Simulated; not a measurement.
# WCl6, a composed functional: a self-consistent calculation at fixed positions

Program: an electronic-structure code (development build), plane waves with its own PAW datasets. The cell is a slab in vacuum. It was generated, and needn't be a real material.

## Input

Lengths are in Å, energies in eV and positions fractional. Keys for the starting density, mixing and convergence are left out.

```yaml
crystal:
  lattice:
    - [6.19477, 0.0, 0.0]
    - [0.029133, -6.599233, 0.0]
    - [0.0, 0.0, 20.53324524]
  atoms:
    - { symbol: W, position: [0.150043, 0.130433, 0.44982851], spin: 1.0 }
    - { symbol: Cl, position: [0.466643, 0.260652, 0.41396282] }
    - { symbol: Cl, position: [0.021813, 0.458315, 0.47092457] }
    - { symbol: Cl, position: [0.490551, 0.641068, 0.58603719] }
    - { symbol: Cl, position: [0.880814, 0.95943, 0.48049818] }
    - { symbol: Cl, position: [0.313065, 0.873192, 0.41521336] }
    - { symbol: Cl, position: [0.349205, 0.03168, 0.54889092] }
kpoints:
  mp_grid: { grid: [3, 3, 1], shift: [0.5, 0.5, 0.0] }
magnetization:
  spin_polarized: true
scf:
  occupations: { method: fermi_dirac, width: 0.0402 }
hamiltonian:
  pseudopotentials: { kind: paw }
  xc: { exchange: { b88: 0.8, slater: 0.2 }, correlation: pbesol }
efield:
  axis: 3
  dipole_correction: true
basis:
  ecutwfc: 420
```

## Result

- Free energy: -16810.6658 eV per cell, -2401.5237 eV per atom (its zero depends on the PAW datasets)
- Energy extrapolated to zero smearing: -16810.6627 eV per cell
- Valence electrons: 56
- k-points at the start of the run: 5
- Spin: collinear
- Total spin moment of the cell: about 0.0 μB

Electrons near each atom are the smooth valence density's integral over a sphere (radii in Å: W 1.40, Cl 1.28). The spheres may overlap, only waves up to 11 Å⁻¹ are summed, and the values aren't ionic charges. The spin moments are the program's own, from other spheres that don't overlap.

| Atom | Electrons | Spin moment, μB |
|---|---|---|
| W 1 | 12.78 | 0.21 |
| Cl 2 | 6.27 | 0.00 |
| Cl 3 | 6.17 | 0.01 |
| Cl 4 | 5.96 | -0.36 |
| Cl 5 | 6.32 | 0.00 |
| Cl 6 | 6.42 | 0.04 |
| Cl 7 | 6.05 | -0.07 |

Long-wave Fourier components of the smooth valence density, as its integral over the cell times exp(-iG·r), in electrons:

| h k l | d, Å | Re | Im |
|---|---|---|---|
| 0 0 1 | 20.533 | -51.0 | -7.64 |
| 0 0 2 | 10.267 | 37.8 | 13.4 |
| 0 0 3 | 6.844 | -20.7 | -16.2 |
| 0 1 0 | 6.599 | 13.7 | -6.76 |
| 0 1 1 | 6.283 | -18.6 | 2.38 |
| 0 1 -1 | 6.283 | -7.25 | 10.9 |
| 1 0 0 | 6.195 | -0.71 | -18.1 |
| 1 0 1 | 5.931 | -5.28 | 12.6 |
| 1 0 -1 | 5.931 | 3.28 | 19.7 |
| 0 1 2 | 5.551 | 20.5 | 0.91 |
| 0 1 -2 | 5.551 | 1.06 | -13.1 |
| 1 0 2 | 5.304 | 12.5 | -4.34 |
| 1 0 -2 | 5.304 | -1.91 | -17.9 |
| 0 0 4 | 5.133 | 4.95 | 15.9 |

This state isn't known to be the ground state.
